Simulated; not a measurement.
# YbNaS2, PBE: a self-consistent calculation at fixed positions

Program: an electronic-structure code (development build), plane waves with its own PAW datasets. The cell is a crystal's, with a point defect. It was generated, and needn't be a real material.

## Input

Lengths are in Å, energies in eV and positions fractional. Keys for the starting density, mixing and convergence are left out.

```yaml
crystal:
  lattice:
    - [3.710475, -0.001244, 0.012371]
    - [-1.856315, 3.260549, 0.006246]
    - [0.024221, -2.146009, 7.071924]
  atoms:
    - { symbol: Yb, position: [0.053617, 0.994422, 0.992544] }
    - { symbol: Na, position: [0.440377, 0.966021, 0.494658] }
    - { symbol: S, position: [0.268134, 0.530705, 0.696469] }
    - { symbol: S, position: [0.755093, 0.509413, 0.330843] }
kpoints:
  mp_grid: { grid: [6, 6, 3], shift: [0.5, 0.5, 0.5] }
magnetization:
  spin_polarized: false
scf:
  occupations: { method: fermi_dirac }
  lower_state_search: "off"
hamiltonian:
  pseudopotentials: { kind: paw }
  xc: pbe
basis:
  ecutwfc: 420
```

## Result

- Free energy: -17088.5625 eV per cell, -4272.1406 eV per atom (its zero depends on the PAW datasets)
- Energy extrapolated to zero smearing: -17088.4610 eV per cell
- Valence electrons: 45
- k-points at the start of the run: 54
- Spin: not polarised

Electrons near each atom are the smooth valence density's integral over a sphere (radii in Å: Yb 1.40, Na 1.40, S 1.32). The spheres may overlap, only waves up to 11 Å⁻¹ are summed, and the values aren't ionic charges.

| Atom | Electrons |
|---|---|
| Yb 1 | 21.86 |
| Na 2 | 8.82 |
| S 3 | 5.26 |
| S 4 | 5.23 |

Long-wave Fourier components of the smooth valence density, as the integral over the cell of the density times exp(-iG·r), in electrons:

| h k l | d, Å | Re | Im |
|---|---|---|---|
| 0 0 1 | 7.080 | 9.21 | 1.12 |
| 0 0 2 | 3.540 | 20.2 | 2.97 |
| 0 1 -1 | 3.218 | 13.1 | -1.54 |
| 1 0 0 | 3.192 | 9.41 | -8.13 |
| 1 -1 0 | 3.188 | 8.88 | -7.29 |
| 0 1 0 | 3.123 | 17.8 | 2.75 |
| 1 -1 1 | 3.088 | 17.4 | -3.86 |
| 1 0 -1 | 3.077 | 16.8 | -4.05 |
| 0 1 -2 | 2.769 | 24.8 | 0.15 |
| 1 0 1 | 2.768 | 25.0 | -2.59 |
| 1 -1 -1 | 2.755 | 24.7 | -4.90 |
| 0 1 1 | 2.596 | 10.1 | -0.58 |
| 1 -1 2 | 2.571 | 11.1 | -5.85 |
| 1 0 -2 | 2.556 | 10.4 | -7.77 |

This state isn't known to be the ground state.
